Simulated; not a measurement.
# Ag4S2Te4, a composed functional: a self-consistent calculation at fixed positions

Program: an electronic-structure code (development build), plane waves with its own PAW datasets. The cell is a crystal's, with a point defect. It was generated, and needn't be a real material.

## Input

Lengths are in Å, energies in eV and positions fractional. Keys for the starting density, mixing and convergence are left out.

```yaml
crystal:
  lattice:
    - [0.784489, -6.044884, 3.579522]
    - [0.877392, -1.767772, -3.384024]
    - [8.983359, 3.978215, -0.184064]
  atoms:
    - { symbol: Ag, position: [0.971324, 0.002094, 0.997809] }
    - { symbol: S, position: [0.508357, 0.475435, 0.013477] }
    - { symbol: Ag, position: [0.409205, 0.005365, 0.151703] }
    - { symbol: S, position: [0.880324, 0.534148, 0.173615] }
    - { symbol: Ag, position: [0.102555, 0.489177, 0.822293] }
    - { symbol: Ag, position: [0.626875, 0.032992, 0.823156] }
    - { symbol: Te, position: [0.274712, 0.519166, 0.352714] }
    - { symbol: Te, position: [0.796846, 0.02527, 0.367526] }
    - { symbol: Te, position: [0.190613, 0.046536, 0.625663] }
    - { symbol: Te, position: [0.705724, 0.478233, 0.639461] }
kpoints:
  mp_grid: { grid: [3, 5, 2], shift: [0.5, 0.5, 0.5] }
magnetization:
  spin_polarized: false
scf:
  occupations: { method: fermi_dirac }
  lower_state_search: "off"
hamiltonian:
  pseudopotentials: { kind: paw }
  xc:
    exchange: { pbe: { weight: 1.0, kappa: 1.283, mu: 0.1367 } }
    correlation: pbe
total_charge: 1
basis:
  ecutwfc: 420
```

## Result

- Free energy: -59513.2030 eV per cell, -5951.3203 eV per atom (its zero depends on the PAW datasets)
- Energy extrapolated to zero smearing: -59513.0944 eV per cell
- Valence electrons: 151
- k-points at the start of the run: 15
- Spin: not polarised

Electrons near each atom are the smooth valence density's integral over a sphere (radii in Å: Ag 1.40, S 1.32, Te 1.40). The spheres may overlap, only waves up to 11 Å⁻¹ are summed, and the values aren't ionic charges.

| Atom | Electrons |
|---|---|
| Ag 1 | 17.91 |
| S 2 | 5.05 |
| Ag 3 | 17.91 |
| S 4 | 4.97 |
| Ag 5 | 17.87 |
| Ag 6 | 17.95 |
| Te 7 | 13.78 |
| Te 8 | 13.76 |
| Te 9 | 13.82 |
| Te 10 | 13.88 |

Long-wave Fourier components of the smooth valence density, as its integral over the cell times exp(-iG·r), in electrons:

| h k l | d, Å | Re | Im |
|---|---|---|---|
| 0 0 1 | 9.499 | 13.4 | 11.8 |
| 1 0 0 | 6.836 | 5.98 | -0.57 |
| 1 0 -1 | 6.366 | 11.9 | -9.88 |
| 1 0 1 | 4.982 | -4.79 | 10.0 |
| 0 0 2 | 4.749 | -13.9 | 6.00 |
| 1 0 -2 | 4.467 | 20.6 | -9.39 |
| 0 1 0 | 3.914 | 21.5 | -9.76 |
| 0 1 1 | 3.661 | 23.2 | -7.61 |
| 0 1 -1 | 3.578 | 9.54 | 9.73 |
| 2 0 -1 | 3.512 | -9.39 | 3.85 |
| 1 0 2 | 3.506 | 6.17 | 14.8 |
| 1 -1 0 | 3.423 | -8.71 | 10.4 |
| 2 0 0 | 3.418 | -9.32 | -10.3 |
| 1 -1 -1 | 3.392 | -12.7 | 7.35 |

This state isn't known to be the ground state.
